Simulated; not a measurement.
# Hg2Ti2P2S10, PBE: a self-consistent calculation at fixed positions

Program: an electronic-structure code (development build), plane waves with its own PAW datasets. The cell is a known structure type with other elements put in, then strained and with its atoms displaced. It was generated, and needn't be a real material.

## Input

Lengths are in Å, energies in eV and positions fractional. Keys for the starting density, mixing and convergence are left out.

```yaml
crystal:
  lattice:
    - [6.319117, -0.015641, -0.00547]
    - [-0.257741, 6.816018, 0.169051]
    - [-1.215157, -2.273448, 8.424229]
  atoms:
    - { symbol: Hg, position: [0.266451, 0.337496, 0.559126] }
    - { symbol: Hg, position: [0.699201, 0.657984, 0.421806] }
    - { symbol: Ti, position: [0.466618, 0.270144, 0.002188] }
    - { symbol: Ti, position: [0.524396, 0.733576, 0.985729] }
    - { symbol: P, position: [0.757092, 0.109514, 0.241411] }
    - { symbol: P, position: [0.274612, 0.854041, 0.716755] }
    - { symbol: S, position: [0.400123, 0.073982, 0.151203] }
    - { symbol: S, position: [0.583433, 0.9469, 0.805037] }
    - { symbol: S, position: [0.352521, 0.532338, 0.13946] }
    - { symbol: S, position: [0.671079, 0.467449, 0.895864] }
    - { symbol: S, position: [0.859404, 0.29618, 0.171457] }
    - { symbol: S, position: [0.147651, 0.690255, 0.812959] }
    - { symbol: S, position: [0.176465, 0.184627, 0.852578] }
    - { symbol: S, position: [0.884, 0.800937, 0.170177] }
    - { symbol: S, position: [0.790748, 0.167568, 0.508081] }
    - { symbol: S, position: [0.217547, 0.843894, 0.515459] }
kpoints:
  mp_grid: { grid: [3, 3, 2], shift: [0.0, 0.0, 0.0] }
magnetization:
  spin_polarized: false
scf:
  occupations: { method: fermi_dirac }
  lower_state_search: "off"
hamiltonian:
  pseudopotentials: { kind: paw }
  xc: pbe
basis:
  ecutwfc: 420
```

## Result

- Free energy: -43159.7228 eV per cell, -2697.4827 eV per atom (its zero depends on the PAW datasets)
- Energy extrapolated to zero smearing: -43159.6401 eV per cell
- Valence electrons: 134
- k-points at the start of the run: 10
- Spin: not polarised

Electrons near each atom are the smooth valence density's integral over a sphere (radii in Å: Hg 1.40, Ti 1.40, P 1.39, S 1.32). The spheres may overlap, only waves up to 11 Å⁻¹ are summed, and the values aren't ionic charges.

| Atom | Electrons |
|---|---|
| Hg 1 | 18.38 |
| Hg 2 | 18.37 |
| Ti 3 | 11.93 |
| Ti 4 | 11.15 |
| P 5 | 5.68 |
| P 6 | 6.50 |
| S 7 | 5.49 |
| S 8 | 5.55 |
| S 9 | 5.42 |
| S 10 | 5.51 |
| S 11 | 5.92 |
| S 12 | 5.75 |
| S 13 | 5.43 |
| S 14 | 5.22 |
| S 15 | 5.07 |
| S 16 | 5.74 |

Long-wave Fourier components of the smooth valence density, as its integral over the cell times exp(-iG·r), in electrons:

| h k l | d, Å | Re | Im |
|---|---|---|---|
| 0 0 1 | 8.477 | -0.06 | -0.82 |
| 0 1 0 | 6.623 | -11.1 | -0.47 |
| 1 0 0 | 6.241 | -27.6 | -2.75 |
| 0 1 -1 | 5.947 | 3.67 | -3.63 |
| 1 0 -1 | 5.434 | -40.6 | 1.90 |
| 1 -1 0 | 4.721 | 23.5 | 1.73 |
| 0 1 1 | 4.706 | 10.4 | 0.79 |
| 1 0 1 | 4.698 | 6.07 | 0.50 |
| 1 1 -1 | 4.393 | 12.7 | 3.17 |
| 1 1 0 | 4.382 | -13.9 | -2.78 |
| 0 0 2 | 4.239 | 28.2 | -0.23 |
| 1 -1 1 | 4.223 | -15.5 | -9.09 |
| 1 -1 -1 | 4.033 | -12.1 | 0.24 |
| 0 1 -2 | 4.030 | 4.46 | -1.60 |

This state isn't known to be the ground state.
